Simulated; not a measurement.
# Y2Mn2O6, a composed functional: a self-consistent calculation at fixed positions

Program: an electronic-structure code (development build), plane waves with its own PAW datasets. The cell is strained, with displaced atoms. It was generated, and needn't be a real material.

## Input

Lengths are in Å, energies in eV and positions fractional. Keys for the starting density, mixing and convergence are left out.

```yaml
crystal:
  lattice:
    - [1.814297, 3.11459, 0.004377]
    - [-3.598377, -0.017452, 0.011409]
    - [-0.035682, 0.036408, 11.307047]
  atoms:
    - { symbol: "Y", position: [0.991775, 0.996986, 0.003514] }
    - { symbol: "Y", position: [0.975535, 0.987288, 0.497585] }
    - { symbol: Mn, position: [0.650722, 0.303369, 0.247552] }
    - { symbol: Mn, position: [0.345146, 0.689136, 0.748454] }
    - { symbol: O, position: [0.000422, 0.004143, 0.251946] }
    - { symbol: O, position: [0.984799, 0.986488, 0.752538] }
    - { symbol: O, position: [0.643668, 0.335191, 0.088252] }
    - { symbol: O, position: [0.319587, 0.676184, 0.590065] }
    - { symbol: O, position: [0.668796, 0.337683, 0.411241] }
    - { symbol: O, position: [0.328732, 0.650757, 0.909219] }
kpoints:
  mp_grid: { grid: [6, 6, 2], shift: [0.0, 0.5, 0.5] }
magnetization:
  spin_polarized: false
scf:
  occupations: { method: cold, width: 0.2855 }
  lower_state_search: "off"
hamiltonian:
  pseudopotentials: { kind: paw }
  xc: { exchange: r2scan, correlation: pbe }
basis:
  ecutwfc: 500
```

## Result

- Free energy: -18945.2392 eV per cell, -1894.5239 eV per atom (its zero depends on the PAW datasets)
- Energy extrapolated to zero smearing: -18945.2793 eV per cell
- Valence electrons: 88
- k-points at the start of the run: 36
- Spin: not polarised

Electrons near each atom are the smooth valence density's integral over a sphere (radii in Å: Y 1.40, Mn 1.40, O 0.95). The spheres may overlap, only waves up to 11 Å⁻¹ are summed, and the values aren't ionic charges.

| Atom | Electrons |
|---|---|
| Y 1 | 8.92 |
| Y 2 | 8.92 |
| Mn 3 | 15.18 |
| Mn 4 | 15.27 |
| O 5 | 5.65 |
| O 6 | 5.65 |
| O 7 | 5.85 |
| O 8 | 5.83 |
| O 9 | 5.83 |
| O 10 | 5.82 |

Long-wave Fourier components of the smooth valence density, as its integral over the cell times exp(-iG·r), in electrons:

| h k l | d, Å | Re | Im |
|---|---|---|---|
| 0 0 1 | 11.307 | 0.09 | -0.26 |
| 0 0 2 | 5.653 | -10.9 | -0.31 |
| 0 0 3 | 3.769 | -0.28 | -0.76 |
| 1 -1 0 | 3.127 | -0.57 | 0.26 |
| 1 0 0 | 3.106 | -1.33 | 0.82 |
| 0 1 0 | 3.100 | 3.11 | 0.57 |
| 1 -1 -1 | 3.015 | 26.7 | 0.34 |
| 1 -1 1 | 3.012 | -24.3 | -0.79 |
| 1 0 1 | 3.000 | 24.2 | -0.07 |
| 0 1 1 | 2.997 | -28.6 | -1.60 |
| 1 0 -1 | 2.990 | -25.5 | -1.01 |
| 0 1 -1 | 2.983 | 27.5 | -0.20 |
| 0 0 4 | 2.827 | 27.2 | 0.23 |
| 1 -1 -2 | 2.739 | 9.15 | -0.72 |

This state isn't known to be the ground state.
